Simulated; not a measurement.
# N5Tb, a composed functional: a self-consistent calculation at fixed positions

Program: an electronic-structure code (development build), plane waves with its own PAW datasets. The cell is a known structure type with other elements put in, at an estimated volume. It was generated, and needn't be a real material.

## Input

Lengths are in Å, energies in eV and positions fractional. Keys for the starting density, mixing and convergence are left out.

```yaml
crystal:
  lattice:
    - [4.615278, 0.0, 0.0]
    - [-2.307639, 3.99695, 0.0]
    - [0.0, 0.0, 3.75278]
  atoms:
    - { symbol: "N", position: [0.5, 0.0, 0.5] }
    - { symbol: "N", position: [0.5, 0.5, 0.5] }
    - { symbol: "N", position: [0.0, 0.5, 0.5] }
    - { symbol: Tb, position: [0.0, 0.0, 0.0] }
    - { symbol: "N", position: [0.3333, 0.6667, 0.0] }
    - { symbol: "N", position: [0.6666, 0.3333, 0.0] }
kpoints:
  mp_grid: { grid: [5, 5, 5], shift: [0.0, 0.0, 0.0] }
magnetization:
  spin_polarized: false
scf:
  occupations: { method: fermi_dirac }
  lower_state_search: "off"
hamiltonian:
  pseudopotentials: { kind: paw }
  xc: { exchange: { rpbe: 0.36, rpw86: 0.64 }, correlation: lyp }
basis:
  ecutwfc: 420
```

## Result

- Free energy: -11901.7017 eV per cell, -1983.6169 eV per atom (its zero depends on the PAW datasets)
- Energy extrapolated to zero smearing: -11901.4579 eV per cell
- Valence electrons: 44
- k-points at the start of the run: 27
- Spin: not polarised

Electrons near each atom are the smooth valence density's integral over a sphere (radii in Å: N 1.02, Tb 1.40). The spheres may overlap, only waves up to 11 Å⁻¹ are summed, and the values aren't ionic charges.

| Atom | Electrons |
|---|---|
| N 1 | 4.26 |
| N 2 | 4.26 |
| N 3 | 4.26 |
| Tb 4 | 16.67 |
| N 5 | 4.35 |
| N 6 | 4.35 |

Long-wave Fourier components of the smooth valence density, as its integral over the cell times exp(-iG·r), in electrons:

| h k l | d, Å | Re | Im |
|---|---|---|---|
| 0 1 0 | 3.997 | 5.98 | 0.00 |
| 1 0 0 | 3.997 | 5.98 | 0.00 |
| 1 -1 0 | 3.997 | 5.98 | 0.00 |
| 0 0 1 | 3.753 | 9.84 | 0.00 |
| 0 1 1 | 2.736 | 10.7 | 0.00 |
| 0 1 -1 | 2.736 | 10.7 | 0.00 |
| 1 0 1 | 2.736 | 10.7 | 0.00 |
| 1 0 -1 | 2.736 | 10.7 | 0.00 |
| 1 -1 1 | 2.736 | 10.7 | 0.00 |
| 1 -1 -1 | 2.736 | 10.7 | 0.00 |
| 1 1 0 | 2.308 | 11.3 | 0.00 |
| 1 -2 0 | 2.308 | 11.3 | 0.00 |
| 2 -1 0 | 2.308 | 11.3 | 0.00 |
| 0 2 0 | 1.998 | 11.5 | 0.00 |

A later search on this cell and these settings reached a state 8.7 meV per atom lower, so the state above isn't the ground state.
